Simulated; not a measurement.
# Rh2P, PBE: a self-consistent calculation at fixed positions

Program: an electronic-structure code (development build), plane waves with its own PAW datasets. The cell matches entry 1539071 of the Crystallography Open Database, at 1.047 times its volume per atom.

## Input

Lengths are in Å, energies in eV and positions fractional. Keys for the starting density, mixing and convergence are left out.

```yaml
crystal:
  lattice:
    - [0.0, 2.791569, 2.791569]
    - [2.791569, 0.0, 2.791569]
    - [2.791569, 2.791569, 0.0]
  atoms:
    - { symbol: Rh, position: [0.25, 0.25, 0.25] }
    - { symbol: Rh, position: [0.75, 0.75, 0.75] }
    - { symbol: P, position: [0.0, 0.0, 0.0] }
kpoints:
  mp_grid: { grid: [6, 6, 6], shift: [0.0, 0.0, 0.0] }
magnetization:
  spin_polarized: false
scf:
  occupations: { method: gaussian, width: 0.2305 }
  lower_state_search: "off"
hamiltonian:
  pseudopotentials: { kind: paw }
  xc: pbe
basis:
  ecutwfc: 420
```

## Result

- Free energy: -13563.7576 eV per cell, -4521.2525 eV per atom (its zero depends on the PAW datasets)
- Energy extrapolated to zero smearing: -13563.7419 eV per cell
- Valence electrons: 39
- k-points at the start of the run: 16
- Spin: not polarised

Electrons near each atom are the smooth valence density's integral over a sphere (radii in Å: Rh 1.40, P 1.39). The spheres may overlap, only waves up to 11 Å⁻¹ are summed, and the values aren't ionic charges.

| Atom | Electrons |
|---|---|
| Rh 1 | 16.51 |
| Rh 2 | 16.51 |
| P 3 | 5.30 |

Long-wave Fourier components of the smooth valence density, as its integral over the cell times exp(-iG·r), in electrons:

| h k l | d, Å | Re | Im |
|---|---|---|---|
| 0 1 0 | 3.223 | 1.98 | 0.00 |
| 1 0 0 | 3.223 | 1.98 | 0.00 |
| 0 0 1 | 3.223 | 1.98 | 0.00 |
| 1 1 1 | 3.223 | 1.98 | 0.00 |
| 0 1 1 | 2.792 | -18.6 | 0.00 |
| 1 0 1 | 2.792 | -18.6 | 0.00 |
| 1 1 0 | 2.792 | -18.6 | 0.00 |
| 0 1 -1 | 1.974 | 13.3 | 0.00 |
| 1 0 -1 | 1.974 | 13.3 | 0.00 |
| 1 1 2 | 1.974 | 13.3 | 0.00 |
| 1 2 1 | 1.974 | 13.3 | 0.00 |
| 1 -1 0 | 1.974 | 13.3 | 0.00 |
| 2 1 1 | 1.974 | 13.3 | 0.00 |
| 0 1 2 | 1.683 | -0.15 | 0.00 |

This state isn't known to be the ground state.
